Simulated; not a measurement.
# Cr4, PBE: a self-consistent calculation at fixed positions

Program: an electronic-structure code (development build), plane waves with its own PAW datasets. The cell is a known structure type with other elements put in, at an estimated volume, with no exact symmetry. It was generated, and needn't be a real material.

## Input

Lengths are in Å, energies in eV and positions fractional. Keys for the starting density, mixing and convergence are left out.

```yaml
crystal:
  lattice:
    - [3.891216, 2.219708, 0.007807]
    - [-1.379905, 2.363179, 0.0723]
    - [-0.052398, 0.105404, 4.419224]
  atoms:
    - { symbol: Cr, position: [0.193576, 0.505232, 0.261091], spin: 2.72, spin_axis: [-0.76309, -0.12055, -0.63494] }
    - { symbol: Cr, position: [0.651108, 0.005802, 0.241753], spin: 2.72, spin_axis: [-0.34891, 0.90382, 0.24773] }
    - { symbol: Cr, position: [0.356976, 0.983785, 0.761324], spin: 2.72, spin_axis: [0.76309, 0.12055, 0.63494] }
    - { symbol: Cr, position: [0.820242, 0.49537, 0.761181], spin: 2.72, spin_axis: [0.34891, -0.90382, -0.24773] }
kpoints:
  mp_grid: { grid: [4, 7, 4], shift: [0.0, 0.0, 0.0] }
magnetization:
  noncollinear: true
  spin_orbit: false
scf:
  occupations: { method: gaussian, width: 0.0428 }
hamiltonian:
  pseudopotentials: { kind: paw }
  xc: pbe
basis:
  ecutwfc: 420
```

## Result

The moments were held by a constraint that the input above leaves out: spin_locking {"lock_directions": true}.

- Free energy: -13508.6709 eV per cell, -3377.1677 eV per atom (its zero depends on the PAW datasets)
- Energy extrapolated to zero smearing: -13508.6666 eV per cell
- Valence electrons: 56
- k-points at the start of the run: 58
- Spin: spinor wavefunctions
- Total spin moment of the cell: about (0.0, 0.0, 0.0) μB

Electrons near each atom are the smooth valence density's integral over a sphere (radii in Å: Cr 1.40). The spheres may overlap, only waves up to 11 Å⁻¹ are summed, and the values aren't ionic charges. The spin moments are the program's own, under a smooth weight round each atom that overlaps its neighbours', so an atom can show some of a neighbour's spin and they needn't add up to the total.

| Atom | Electrons | Spin moment (x, y, z), μB |
|---|---|---|
| Cr 1 | 13.52 | -0.02, 0.00, -0.02 |
| Cr 2 | 13.62 | 0.00, 0.01, 0.00 |
| Cr 3 | 13.62 | 0.00, 0.00, 0.00 |
| Cr 4 | 13.51 | 0.00, 0.00, 0.00 |

Long-wave Fourier components of the smooth valence density, as its integral over the cell times exp(-iG·r), in electrons:

| h k l | d, Å | Re | Im |
|---|---|---|---|
| 1 0 0 | 4.480 | -5.00 | -0.03 |
| 0 0 1 | 4.415 | 1.42 | -0.01 |
| 1 0 1 | 3.150 | -3.07 | 1.52 |
| 1 0 -1 | 3.138 | 1.72 | 0.73 |
| 0 1 0 | 2.733 | -0.04 | 0.61 |
| 0 1 1 | 2.381 | 0.36 | -0.04 |
| 1 -1 0 | 2.344 | -16.5 | 0.86 |
| 1 1 0 | 2.323 | -13.8 | 0.18 |
| 0 1 -1 | 2.271 | 1.48 | 0.05 |
| 2 0 0 | 2.240 | -14.2 | 1.09 |
| 0 0 2 | 2.207 | -28.7 | 2.30 |
| 1 -1 -1 | 2.109 | -23.6 | 0.17 |
| 1 1 1 | 2.097 | 23.8 | -1.51 |
| 1 -1 1 | 2.034 | 21.5 | -1.98 |
